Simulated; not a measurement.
# Cs2NbBr6, r2SCAN: a self-consistent calculation at fixed positions

Program: an electronic-structure code (development build), plane waves with its own PAW datasets. The cell is a known structure type with other elements put in, then strained and with its atoms displaced. It was generated, and needn't be a real material.

## Input

Lengths are in Å, energies in eV and positions fractional. Keys for the starting density, mixing and convergence are left out.

```yaml
crystal:
  lattice:
    - [-0.044719, 5.489842, 5.508657]
    - [5.43149, -0.027179, 5.491117]
    - [5.422802, 5.463614, -0.018491]
  atoms:
    - { symbol: Cs, position: [0.251587, 0.238609, 0.245486] }
    - { symbol: Cs, position: [0.729038, 0.760445, 0.770569] }
    - { symbol: Nb, position: [0.002746, 0.020192, 0.994123] }
    - { symbol: Br, position: [0.742071, 0.256376, 0.21937] }
    - { symbol: Br, position: [0.26804, 0.76696, 0.198619] }
    - { symbol: Br, position: [0.233766, 0.761713, 0.774193] }
    - { symbol: Br, position: [0.774785, 0.197488, 0.775831] }
    - { symbol: Br, position: [0.26069, 0.235855, 0.749067] }
    - { symbol: Br, position: [0.749261, 0.769108, 0.226519] }
kpoints:
  mp_grid: { grid: [3, 3, 3], shift: [0.5, 0.5, 0.5] }
magnetization:
  spin_polarized: false
scf:
  occupations: { method: fermi_dirac, width: 0.0822 }
  lower_state_search: "off"
hamiltonian:
  pseudopotentials: { kind: paw }
  xc: r2scan
basis:
  ecutwfc: 500
```

## Result

- Free energy: -32706.2315 eV per cell, -3634.0257 eV per atom (its zero depends on the PAW datasets)
- Energy extrapolated to zero smearing: -32706.1363 eV per cell
- Valence electrons: 73
- k-points at the start of the run: 14
- Spin: not polarised

Electrons near each atom are the smooth valence density's integral over a sphere (radii in Å: Cs 1.40, Nb 1.40, Br 1.40). The spheres may overlap, only waves up to 11 Å⁻¹ are summed, and the values aren't ionic charges.

| Atom | Electrons |
|---|---|
| Cs 1 | 6.67 |
| Cs 2 | 6.68 |
| Nb 3 | 11.10 |
| Br 4 | 6.13 |
| Br 5 | 6.13 |
| Br 6 | 6.13 |
| Br 7 | 6.17 |
| Br 8 | 6.11 |
| Br 9 | 6.09 |

Long-wave Fourier components of the smooth valence density, as its integral over the cell times exp(-iG·r), in electrons:

| h k l | d, Å | Re | Im |
|---|---|---|---|
| 1 0 0 | 6.365 | 9.97 | -0.26 |
| 0 1 0 | 6.338 | 15.5 | -0.95 |
| 0 0 1 | 6.324 | 17.4 | 0.66 |
| 1 1 1 | 6.296 | 12.0 | -0.96 |
| 1 1 0 | 5.509 | 8.38 | -1.81 |
| 1 0 1 | 5.490 | 8.95 | 2.17 |
| 0 1 1 | 5.449 | 8.82 | 2.77 |
| 0 1 -1 | 3.889 | 9.76 | -1.01 |
| 2 1 1 | 3.888 | 8.72 | 1.23 |
| 1 0 -1 | 3.887 | 8.58 | -0.76 |
| 1 -1 0 | 3.887 | 9.28 | 2.18 |
| 1 2 1 | 3.861 | 8.50 | -0.42 |
| 1 1 2 | 3.849 | 9.61 | -1.58 |
| 2 1 0 | 3.326 | 6.62 | -0.92 |

This state isn't known to be the ground state.
